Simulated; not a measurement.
# Bi2DyTe2, PBE: a self-consistent calculation at fixed positions

Program: an electronic-structure code (development build), plane waves with its own PAW datasets. The cell is a crystal's, with a point defect. It was generated, and needn't be a real material.

## Input

Lengths are in Å, energies in eV and positions fractional. Keys for the starting density, mixing and convergence are left out.

```yaml
crystal:
  lattice:
    - [4.302011, -0.01401, 0.005648]
    - [-0.01401, 4.323328, 0.00674]
    - [0.01195, 0.014261, 9.126682]
  atoms:
    - { symbol: Bi, position: [0.015261, 0.06378, 0.02874] }
    - { symbol: Bi, position: [0.424904, 0.493933, 0.982017] }
    - { symbol: Dy, position: [0.542068, 0.896785, 0.698924] }
    - { symbol: Te, position: [0.001584, 0.417974, 0.65559] }
    - { symbol: Te, position: [0.421958, 0.949869, 0.357228] }
kpoints:
  mp_grid: { grid: [4, 4, 2], shift: [0.5, 0.5, 0.0] }
magnetization:
  spin_polarized: false
scf:
  occupations: { method: fermi_dirac }
  lower_state_search: "off"
hamiltonian:
  pseudopotentials: { kind: paw }
  xc: pbe
basis:
  ecutwfc: 420
```

## Result

- Free energy: -49355.5098 eV per cell, -9871.1020 eV per atom (its zero depends on the PAW datasets)
- Energy extrapolated to zero smearing: -49355.0882 eV per cell
- Valence electrons: 82
- k-points at the start of the run: 16
- Spin: not polarised

Electrons near each atom are the smooth valence density's integral over a sphere (radii in Å: Bi 1.40, Dy 1.40, Te 1.40). The spheres may overlap, only waves up to 11 Å⁻¹ are summed, and the values aren't ionic charges.

| Atom | Electrons |
|---|---|
| Bi 1 | 12.92 |
| Bi 2 | 13.00 |
| Dy 3 | 17.92 |
| Te 4 | 14.16 |
| Te 5 | 13.93 |

Long-wave Fourier components of the smooth valence density, as its integral over the cell times exp(-iG·r), in electrons:

| h k l | d, Å | Re | Im |
|---|---|---|---|
| 0 0 1 | 9.127 | 3.63 | 17.5 |
| 0 0 2 | 4.563 | 0.86 | -10.2 |
| 0 1 0 | 4.323 | 12.4 | 2.62 |
| 1 0 0 | 4.302 | -12.4 | -7.55 |
| 0 1 1 | 3.912 | -7.56 | -14.3 |
| 0 1 -1 | 3.902 | -4.08 | 2.23 |
| 1 0 1 | 3.895 | -2.10 | -2.26 |
| 1 0 -1 | 3.887 | 12.7 | -4.19 |
| 0 1 2 | 3.143 | -11.8 | -2.45 |
| 1 0 2 | 3.134 | 15.8 | -20.5 |
| 0 1 -2 | 3.134 | -4.31 | -14.5 |
| 1 0 -2 | 3.126 | 1.84 | 8.23 |
| 1 -1 0 | 3.059 | -10.5 | 19.0 |
| 0 0 3 | 3.042 | 42.8 | -11.0 |

This state isn't known to be the ground state.
